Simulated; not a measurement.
# MnI2, a composed functional: a self-consistent calculation at fixed positions

Program: an electronic-structure code (development build), plane waves with its own PAW datasets. The cell matches entry 9009110 of the Crystallography Open Database, at 0.969 times its volume per atom.

## Input

Lengths are in Å, energies in eV and positions fractional. Keys for the starting density, mixing and convergence are left out.

```yaml
crystal:
  lattice:
    - [4.11606342, 0.0, 0.0]
    - [-2.05803171, 3.56461976, 0.0]
    - [0.0, 0.0, 6.74796936]
  atoms:
    - { symbol: Mn, position: [0.0, 0.0, 0.0] }
    - { symbol: I, position: [0.33333, 0.66667, 0.25] }
    - { symbol: I, position: [0.66667, 0.33333, 0.75] }
kpoints:
  mp_grid: { grid: [5, 5, 3], shift: [0.0, 0.0, 0.5] }
magnetization:
  spin_polarized: false
scf:
  occupations: { method: gaussian, width: 0.0136 }
  lower_state_search: "off"
hamiltonian:
  pseudopotentials: { kind: paw }
  xc:
    exchange: { pbe: { weight: 1.0, kappa: 0.649, mu: 0.1114 } }
    correlation: pbe
basis:
  ecutwfc: 420
```

## Result

- Free energy: -18675.5272 eV per cell, -6225.1757 eV per atom (its zero depends on the PAW datasets)
- Energy extrapolated to zero smearing: -18675.5251 eV per cell
- Valence electrons: 49
- k-points at the start of the run: 12
- Spin: not polarised

Electrons near each atom are the smooth valence density's integral over a sphere (radii in Å: Mn 1.40, I 1.40). The spheres may overlap, only waves up to 11 Å⁻¹ are summed, and the values aren't ionic charges.

| Atom | Electrons |
|---|---|
| Mn 1 | 13.95 |
| I 2 | 14.99 |
| I 3 | 14.99 |

Long-wave Fourier components of the smooth valence density, as its integral over the cell times exp(-iG·r), in electrons:

| h k l | d, Å | Re | Im |
|---|---|---|---|
| 0 0 1 | 6.748 | 13.8 | 0.00 |
| 0 1 0 | 3.565 | -0.14 | 0.00 |
| 1 0 0 | 3.565 | -0.14 | 0.00 |
| 1 -1 0 | 3.565 | -0.14 | 0.00 |
| 0 0 2 | 3.374 | -11.1 | 0.00 |
| 0 1 1 | 3.152 | 28.8 | 0.00 |
| 0 1 -1 | 3.152 | -7.54 | 0.00 |
| 1 0 1 | 3.152 | -7.54 | 0.00 |
| 1 0 -1 | 3.152 | 28.8 | 0.00 |
| 1 -1 1 | 3.152 | 28.8 | 0.00 |
| 1 -1 -1 | 3.152 | -7.54 | 0.00 |
| 0 1 2 | 2.450 | 17.2 | 0.00 |
| 0 1 -2 | 2.450 | 17.3 | 0.00 |
| 1 0 2 | 2.450 | 17.3 | 0.00 |

This state isn't known to be the ground state.
